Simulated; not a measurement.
# Ni2MnSb, PBE: a self-consistent calculation at fixed positions

Program: an electronic-structure code (development build), plane waves with its own PAW datasets. The cell is strained, with displaced atoms. It was generated, and needn't be a real material.

## Input

Lengths are in Å, energies in eV and positions fractional. Keys for the starting density, mixing and convergence are left out.

```yaml
crystal:
  lattice:
    - [0.099326, 2.991775, 3.029241]
    - [3.050906, 0.080349, 3.048218]
    - [3.061054, 3.0209, 0.070201]
  atoms:
    - { symbol: Ni, position: [0.364762, 0.1162, 0.28941], spin: 2, spin_axis: [1.0, 0.0, 0.0] }
    - { symbol: Ni, position: [0.719195, 0.751491, 0.777565], spin: 2, spin_axis: [1.0, 0.0, 0.0] }
    - { symbol: Mn, position: [0.994864, 0.018601, 0.062932], spin: 4.5, spin_axis: [1.0, 0.0, 0.0] }
    - { symbol: Sb, position: [0.501014, 0.476896, 0.446436] }
kpoints:
  mp_grid: { grid: [5, 5, 5], shift: [0.0, 0.0, 0.5] }
magnetization:
  noncollinear: true
  spin_orbit: false
  spin_spiral: { q: [0.0, 0.0, 0.0] }
scf:
  occupations: { method: fermi_dirac }
hamiltonian:
  pseudopotentials: { kind: paw }
  xc: pbe
basis:
  ecutwfc: 420
```

## Result

- Free energy: -22061.4764 eV per cell, -5515.3691 eV per atom (its zero depends on the PAW datasets)
- Energy extrapolated to zero smearing: -22061.4398 eV per cell
- Valence electrons: 66
- k-points at the start of the run: 63
- Spin: spinor wavefunctions

Electrons near each atom are the smooth valence density's integral over a sphere (radii in Å: Ni 1.38, Mn 1.40, Sb 1.40). The spheres may overlap, only waves up to 11 Å⁻¹ are summed, and the values aren't ionic charges. The spin moments are the program's own, under a smooth weight round each atom that overlaps its neighbours', so an atom can show some of a neighbour's spin and they needn't add up to the total. Each is in the spiral's frame at its atom.

| Atom | Electrons | Spin moment (x, y, z), μB |
|---|---|---|
| Ni 1 | 18.27 | 0.27, 0.00, 0.00 |
| Ni 2 | 18.16 | 0.28, 0.00, 0.00 |
| Mn 3 | 14.79 | 3.05, 0.00, 0.00 |
| Sb 4 | 13.66 | 0.01, 0.00, 0.00 |

Long-wave Fourier components of the smooth valence density, as the integral over the cell of the density times exp(-iG·r), in electrons:

| h k l | d, Å | Re | Im |
|---|---|---|---|
| 1 1 1 | 3.551 | 3.22 | -10.0 |
| 0 0 1 | 3.442 | 0.03 | -7.38 |
| 0 1 0 | 3.425 | 12.4 | 2.11 |
| 1 0 0 | 3.398 | -10.9 | 3.77 |
| 0 1 1 | 3.004 | -7.84 | -6.22 |
| 1 1 0 | 3.002 | -7.82 | -3.81 |
| 1 0 1 | 2.964 | -3.26 | 10.1 |
| 1 2 1 | 2.155 | 31.4 | 6.43 |
| 1 1 2 | 2.149 | 30.7 | -7.48 |
| 2 1 1 | 2.127 | 30.8 | -6.65 |
| 1 0 -1 | 2.093 | 32.7 | 0.12 |
| 0 1 -1 | 2.092 | 29.3 | 12.4 |
| 1 -1 0 | 2.073 | 24.3 | -8.35 |
| 1 2 2 | 1.845 | 6.83 | -9.23 |

This state isn't known to be the ground state.
